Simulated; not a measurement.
# YNi5, LDA: a self-consistent calculation at fixed positions

Program: an electronic-structure code (development build), plane waves with its own PAW datasets. The cell matches entry 1538717 of the Crystallography Open Database, at 0.965 times its volume per atom.

## Input

Lengths are in Å, energies in eV and positions fractional. Keys for the starting density, mixing and convergence are left out.

```yaml
crystal:
  lattice:
    - [4.79293618, 0.0, 0.0]
    - [-2.39646809, 4.15080132, 0.0]
    - [0.0, 0.0, 3.88376065]
  atoms:
    - { symbol: "Y", position: [0.0, 0.0, 0.0] }
    - { symbol: Ni, position: [0.5, 0.0, 0.5] }
    - { symbol: Ni, position: [0.5, 0.5, 0.5] }
    - { symbol: Ni, position: [0.0, 0.5, 0.5] }
    - { symbol: Ni, position: [0.3333, 0.6667, 0.0] }
    - { symbol: Ni, position: [0.6666, 0.3333, 0.0] }
kpoints:
  mp_grid: { grid: [4, 4, 5], shift: [0.0, 0.0, 0.5] }
magnetization:
  spin_polarized: false
scf:
  occupations: { method: fermi_dirac }
  lower_state_search: "off"
hamiltonian:
  pseudopotentials: { kind: paw }
  xc: lda
basis:
  ecutwfc: 420
```

## Result

- Free energy: -32614.6235 eV per cell, -5435.7706 eV per atom (its zero depends on the PAW datasets)
- Energy extrapolated to zero smearing: -32614.5046 eV per cell
- Valence electrons: 101
- k-points at the start of the run: 21
- Spin: not polarised

Electrons near each atom are the smooth valence density's integral over a sphere (radii in Å: Y 1.40, Ni 1.38). The spheres may overlap, only waves up to 11 Å⁻¹ are summed, and the values aren't ionic charges.

| Atom | Electrons |
|---|---|
| Y 1 | 9.11 |
| Ni 2 | 17.97 |
| Ni 3 | 17.97 |
| Ni 4 | 17.97 |
| Ni 5 | 17.99 |
| Ni 6 | 17.99 |

Long-wave Fourier components of the smooth valence density, as its integral over the cell times exp(-iG·r), in electrons:

| h k l | d, Å | Re | Im |
|---|---|---|---|
| 1 0 0 | 4.151 | -23.7 | 0.00 |
| 1 -1 0 | 4.151 | -23.7 | 0.00 |
| 0 1 0 | 4.151 | -23.7 | 0.00 |
| 0 0 1 | 3.884 | -8.23 | 0.00 |
| 1 0 1 | 2.836 | 4.91 | 0.00 |
| 1 0 -1 | 2.836 | 4.91 | 0.00 |
| 1 -1 1 | 2.836 | 4.91 | 0.00 |
| 1 -1 -1 | 2.836 | 4.91 | 0.00 |
| 0 1 1 | 2.836 | 4.92 | 0.00 |
| 0 1 -1 | 2.836 | 4.92 | 0.00 |
| 2 -1 0 | 2.397 | 15.8 | 0.02 |
| 1 1 0 | 2.397 | 15.8 | 0.01 |
| 1 -2 0 | 2.397 | 15.8 | 0.01 |
| 2 0 0 | 2.075 | 24.5 | -0.01 |

This state isn't known to be the ground state.
